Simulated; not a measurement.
# AuMg3N, PBE: a self-consistent calculation at fixed positions

Program: an electronic-structure code (development build), plane waves with its own PAW datasets. The cell is a known structure type with other elements put in, at an estimated volume. It was generated, and needn't be a real material.

## Input

Lengths are in Å, energies in eV and positions fractional. Keys for the starting density, mixing and convergence are left out.

```yaml
crystal:
  lattice:
    - [4.287592, 0.0, 0.0]
    - [0.0, 4.287592, 0.0]
    - [0.0, 0.0, 4.287592]
  atoms:
    - { symbol: Au, position: [0.0, 0.0, 0.0] }
    - { symbol: Mg, position: [0.0, 0.5, 0.5] }
    - { symbol: Mg, position: [0.5, 0.0, 0.5] }
    - { symbol: Mg, position: [0.5, 0.5, 0.0] }
    - { symbol: "N", position: [0.5, 0.5, 0.5] }
kpoints:
  mp_grid: { grid: [4, 4, 4], shift: [0.0, 0.0, 0.0] }
magnetization:
  spin_polarized: false
scf:
  occupations: { method: fermi_dirac, width: 0.1309 }
  lower_state_search: "off"
hamiltonian:
  pseudopotentials: { kind: paw }
  xc: pbe
basis:
  ecutwfc: 420
```

## Result

- Free energy: -19307.6361 eV per cell, -3861.5272 eV per atom (its zero depends on the PAW datasets)
- Energy extrapolated to zero smearing: -19307.5950 eV per cell
- Valence electrons: 54
- k-points at the start of the run: 10
- Spin: not polarised

Electrons near each atom are the smooth valence density's integral over a sphere (radii in Å: Au 1.40, Mg 1.40, N 1.02). The spheres may overlap, only waves up to 11 Å⁻¹ are summed, and the values aren't ionic charges.

| Atom | Electrons |
|---|---|
| Au 1 | 17.85 |
| Mg 2 | 9.20 |
| Mg 3 | 9.20 |
| Mg 4 | 9.20 |
| N 5 | 4.85 |

Long-wave Fourier components of the smooth valence density, as its integral over the cell times exp(-iG·r), in electrons:

| h k l | d, Å | Re | Im |
|---|---|---|---|
| 0 0 1 | 4.288 | 2.43 | 0.00 |
| 0 1 0 | 4.288 | 2.43 | 0.00 |
| 1 0 0 | 4.288 | 2.43 | 0.00 |
| 0 1 1 | 3.032 | 8.25 | 0.00 |
| 0 1 -1 | 3.032 | 8.25 | 0.00 |
| 1 0 1 | 3.032 | 8.25 | 0.00 |
| 1 0 -1 | 3.032 | 8.25 | 0.00 |
| 1 1 0 | 3.032 | 8.25 | 0.00 |
| 1 -1 0 | 3.032 | 8.25 | 0.00 |
| 1 1 1 | 2.475 | 26.0 | 0.00 |
| 1 1 -1 | 2.475 | 26.0 | 0.00 |
| 1 -1 1 | 2.475 | 26.0 | 0.00 |
| 1 -1 -1 | 2.475 | 26.0 | 0.00 |
| 0 0 2 | 2.144 | 28.2 | 0.00 |

This state isn't known to be the ground state.
